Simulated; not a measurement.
# ErS2Tl, r2SCAN +U: a self-consistent calculation at fixed positions

Program: an electronic-structure code (development build), plane waves with its own PAW datasets. The cell is strained, with displaced atoms. It was generated, and needn't be a real material.

## Input

Lengths are in Å, energies in eV and positions fractional. Keys for the starting density, mixing and convergence are left out.

```yaml
crystal:
  lattice:
    - [2.042984, 3.532642, -0.039287]
    - [-1.822824, 3.405532, 0.006377]
    - [-1.98258, 1.056866, 7.676847]
  atoms:
    - { symbol: Er, position: [0.017765, 0.965199, 0.002178] }
    - { symbol: S, position: [0.294966, 0.48176, 0.805168] }
    - { symbol: S, position: [0.76066, 0.537502, 0.216353] }
    - { symbol: Tl, position: [0.571579, 0.926825, 0.521145] }
kpoints:
  mp_grid: { grid: [5, 6, 3], shift: [0.0, 0.5, 0.5] }
magnetization:
  spin_polarized: true
scf:
  occupations: { method: methfessel_paxton, width: 0.1956 }
hamiltonian:
  pseudopotentials: { kind: paw }
  xc: r2scan
  hubbard:
    projectors: all-electron-ortho-atomic
    sites: [{ species: Er, l: f, u_eff: 2.86 }]
basis:
  ecutwfc: 500
```

## Result

- Free energy: -25376.2522 eV per cell, -6344.0630 eV per atom (its zero depends on the PAW datasets)
- Energy extrapolated to zero smearing: -25376.2522 eV per cell
- Valence electrons: 47
- k-points at the start of the run: 45
- Spin: collinear
- Total spin moment of the cell: about 3.0 μB

Electrons near each atom are the smooth valence density's integral over a sphere (radii in Å: Er 1.40, S 1.32, Tl 1.40). The spheres may overlap, only waves up to 11 Å⁻¹ are summed, and the values aren't ionic charges. The spin moments are the program's own, from other spheres that don't overlap.

| Atom | Electrons | Spin moment, μB |
|---|---|---|
| Er 1 | 19.77 | 2.99 |
| S 2 | 5.43 | -0.01 |
| S 3 | 5.34 | -0.01 |
| Tl 4 | 11.17 | 0.00 |

Eigenvalues of the Hubbard occupation matrices (spin up; spin down):

- Er 1 4f: 1.00 1.00 1.00 1.00 1.00 1.00 1.00; 0.01 0.01 0.02 1.00 1.00 1.00 1.00

Long-wave Fourier components of the smooth valence density, as its integral over the cell times exp(-iG·r), in electrons:

| h k l | d, Å | Re | Im |
|---|---|---|---|
| 0 0 1 | 7.658 | 11.7 | 1.01 |
| 0 0 2 | 3.829 | 18.3 | -1.85 |
| 1 1 0 | 3.429 | 7.10 | 1.72 |
| 1 0 0 | 3.416 | 7.57 | 1.80 |
| 1 0 -1 | 3.342 | 16.3 | -3.21 |
| 1 1 1 | 3.308 | 16.9 | 2.33 |
| 0 1 1 | 3.257 | 6.93 | 0.76 |
| 0 1 0 | 3.143 | 15.3 | 6.80 |
| 1 1 -1 | 2.977 | 25.9 | 1.85 |
| 1 0 1 | 2.937 | 24.4 | -6.66 |
| 0 1 2 | 2.869 | 24.6 | 3.00 |
| 1 0 -2 | 2.801 | 5.19 | 0.11 |
| 1 1 2 | 2.755 | 5.33 | 3.51 |
| 0 1 -1 | 2.652 | 5.95 | -0.30 |

This state isn't known to be the ground state. An open f shell has many self-consistent states, and a run often ends in a higher one.
